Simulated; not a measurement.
# K2Cu4Se8Ta2, r2SCAN +U: a self-consistent calculation at fixed positions

Program: an electronic-structure code (development build), plane waves with its own PAW datasets. The cell matches entry 1540317 of the Crystallography Open Database, at 1.028 times its volume per atom.

## Input

Lengths are in Å, energies in eV and positions fractional. Keys for the starting density, mixing and convergence are left out.

```yaml
crystal:
  lattice:
    - [-7.732645, 0.0, 0.0]
    - [0.0, 0.0, 5.712186]
    - [0.0, 9.501304, 2.856093]
  atoms:
    - { symbol: K, position: [0.75, 0.4399, 0.635] }
    - { symbol: K, position: [0.25, 0.0749, 0.365] }
    - { symbol: Cu, position: [0.0, 0.5208, 0.0] }
    - { symbol: Cu, position: [0.5, 0.5208, 0.0] }
    - { symbol: Se, position: [0.75, 0.0394, 0.4266] }
    - { symbol: Se, position: [0.25, 0.466, 0.5734] }
    - { symbol: Ta, position: [0.75, 0.3901, 0.221] }
    - { symbol: Ta, position: [0.25, 0.6111, 0.779] }
    - { symbol: Se, position: [0.9928, 0.8562, 0.781] }
    - { symbol: Se, position: [0.0072, 0.6372, 0.219] }
    - { symbol: Se, position: [0.5072, 0.8562, 0.781] }
    - { symbol: Se, position: [0.4928, 0.6372, 0.219] }
    - { symbol: Cu, position: [0.75, 0.893, 0.2162] }
    - { symbol: Cu, position: [0.25, 0.1092, 0.7838] }
    - { symbol: Se, position: [0.75, 0.2499, 0.0074] }
    - { symbol: Se, position: [0.25, 0.2573, 0.9926] }
kpoints:
  mp_grid: { grid: [3, 4, 2], shift: [0.0, 0.5, 0.0] }
magnetization:
  spin_polarized: false
scf:
  occupations: { method: fermi_dirac, width: 0.129 }
  lower_state_search: "off"
hamiltonian:
  pseudopotentials: { kind: paw }
  xc: r2scan
  hubbard:
    projectors: all-electron-ortho-atomic
    sites: [{ species: Cu, l: d, u_eff: 2.98 }]
basis:
  ecutwfc: 500
```

## Result

- Free energy: -93336.0838 eV per cell, -5833.5052 eV per atom (its zero depends on the PAW datasets)
- Energy extrapolated to zero smearing: -93336.0834 eV per cell
- Valence electrons: 248
- k-points at the start of the run: 8
- Spin: not polarised

Electrons near each atom are the smooth valence density's integral over a sphere (radii in Å: K 1.40, Cu 1.40, Se 1.40, Ta 1.40). The spheres may overlap, only waves up to 11 Å⁻¹ are summed, and the values aren't ionic charges.

| Atom | Electrons |
|---|---|
| K 1 | 7.81 |
| K 2 | 7.81 |
| Cu 3 | 18.68 |
| Cu 4 | 18.68 |
| Se 5 | 15.14 |
| Se 6 | 15.14 |
| Ta 7 | 11.29 |
| Ta 8 | 11.29 |
| Se 9 | 15.16 |
| Se 10 | 15.16 |
| Se 11 | 15.16 |
| Se 12 | 15.16 |
| Cu 13 | 18.66 |
| Cu 14 | 18.66 |
| Se 15 | 15.18 |
| Se 16 | 15.18 |

Eigenvalues of the Hubbard occupation matrices (for one spin):

- Cu 3 3d: 0.96 0.97 0.99 0.99 0.99
- Cu 4 3d: 0.96 0.97 0.99 0.99 0.99
- Cu 13 3d: 0.96 0.97 0.99 0.99 0.99
- Cu 14 3d: 0.96 0.97 0.99 0.99 0.99

Long-wave Fourier components of the smooth valence density, as the integral over the cell of the density times exp(-iG·r), in electrons:

| h k l | d, Å | Re | Im |
|---|---|---|---|
| 0 0 1 | 9.501 | 53.0 | 0.00 |
| 1 0 1 | 5.997 | 55.9 | 0.00 |
| 1 0 -1 | 5.997 | -55.9 | 0.00 |
| 0 1 0 | 5.470 | -25.0 | 7.51 |
| 0 1 1 | 5.470 | -25.0 | 7.51 |
| 0 0 2 | 4.751 | -23.1 | 0.00 |
| 1 1 0 | 4.466 | -9.34 | 16.2 |
| 1 1 1 | 4.466 | 9.34 | -16.2 |
| 1 -1 0 | 4.466 | 9.34 | 16.2 |
| 1 -1 -1 | 4.466 | -9.34 | -16.2 |
| 0 1 2 | 4.242 | -37.8 | -17.4 |
| 0 1 -1 | 4.242 | -37.8 | -17.4 |
| 1 0 2 | 4.048 | 12.9 | 0.00 |
| 1 0 -2 | 4.048 | -12.9 | 0.00 |

This state isn't known to be the ground state.
